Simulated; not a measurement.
# Zn8Cl4N4, a composed functional: a self-consistent calculation at fixed positions

Program: an electronic-structure code (development build), plane waves with its own PAW datasets. The cell is strained, with displaced atoms. It was generated, and needn't be a real material.

## Input

Lengths are in Å, energies in eV and positions fractional. Keys for the starting density, mixing and convergence are left out.

```yaml
crystal:
  lattice:
    - [6.178975, -0.04635, 0.011143]
    - [-0.055843, 7.284493, 0.05574]
    - [0.010785, 0.044779, 5.881862]
  atoms:
    - { symbol: Zn, position: [0.37961, 0.332909, 0.676341] }
    - { symbol: Zn, position: [0.620146, 0.65991, 0.17755] }
    - { symbol: Zn, position: [0.115691, 0.825379, 0.171539] }
    - { symbol: Zn, position: [0.88219, 0.174067, 0.679366] }
    - { symbol: Zn, position: [0.033926, 0.450593, 0.327953] }
    - { symbol: Zn, position: [0.969538, 0.559564, 0.819888] }
    - { symbol: Zn, position: [0.474994, 0.936394, 0.831297] }
    - { symbol: Zn, position: [0.53732, 0.057738, 0.323347] }
    - { symbol: Cl, position: [0.587971, 0.623809, 0.639492] }
    - { symbol: Cl, position: [0.42769, 0.382396, 0.125944] }
    - { symbol: Cl, position: [0.934875, 0.130799, 0.125912] }
    - { symbol: Cl, position: [0.079794, 0.870253, 0.629331] }
    - { symbol: "N", position: [0.074076, 0.370926, 0.622495] }
    - { symbol: "N", position: [0.923818, 0.630917, 0.125009] }
    - { symbol: "N", position: [0.422884, 0.872452, 0.127009] }
    - { symbol: "N", position: [0.582539, 0.12616, 0.631257] }
kpoints:
  mp_grid: { grid: [3, 3, 3], shift: [0.5, 0.0, 0.5] }
magnetization:
  spin_polarized: false
scf:
  occupations: { method: fermi_dirac, width: 0.0319 }
  lower_state_search: "off"
hamiltonian:
  pseudopotentials: { kind: paw }
  xc: { exchange: { rpw86: 0.77, pbe: 0.23 }, correlation: lda }
basis:
  ecutwfc: 420
```

## Result

- Free energy: -33022.3927 eV per cell, -2063.8995 eV per atom (its zero depends on the PAW datasets)
- Energy extrapolated to zero smearing: -33022.3927 eV per cell
- Valence electrons: 144
- k-points at the start of the run: 14
- Spin: not polarised

Electrons near each atom are the smooth valence density's integral over a sphere (radii in Å: Zn 1.40, Cl 1.28, N 1.02). The spheres may overlap, only waves up to 11 Å⁻¹ are summed, and the values aren't ionic charges.

| Atom | Electrons |
|---|---|
| Zn 1 | 11.50 |
| Zn 2 | 11.56 |
| Zn 3 | 11.69 |
| Zn 4 | 11.72 |
| Zn 5 | 11.80 |
| Zn 6 | 11.66 |
| Zn 7 | 11.81 |
| Zn 8 | 11.63 |
| Cl 9 | 6.29 |
| Cl 10 | 6.29 |
| Cl 11 | 6.27 |
| Cl 12 | 6.27 |
| N 13 | 5.05 |
| N 14 | 5.05 |
| N 15 | 5.01 |
| N 16 | 4.98 |

Long-wave Fourier components of the smooth valence density, as its integral over the cell times exp(-iG·r), in electrons:

| h k l | d, Å | Re | Im |
|---|---|---|---|
| 0 1 0 | 7.283 | -1.96 | 1.02 |
| 1 0 0 | 6.178 | 0.72 | 0.90 |
| 0 0 1 | 5.881 | 0.89 | 0.65 |
| 1 -1 0 | 4.747 | -20.3 | 0.03 |
| 1 1 0 | 4.677 | -19.8 | 0.55 |
| 0 1 1 | 4.610 | 17.6 | 21.0 |
| 0 1 -1 | 4.542 | -16.1 | 20.6 |
| 1 0 1 | 4.268 | -1.38 | 0.09 |
| 1 0 -1 | 4.252 | -0.44 | -0.45 |
| 1 -1 -1 | 3.707 | 5.79 | -8.03 |
| 1 1 1 | 3.683 | -2.53 | -8.86 |
| 1 -1 1 | 3.681 | -4.58 | -8.00 |
| 0 2 0 | 3.642 | 7.45 | -0.85 |
| 1 1 -1 | 3.638 | 4.46 | -8.19 |

This state isn't known to be the ground state.
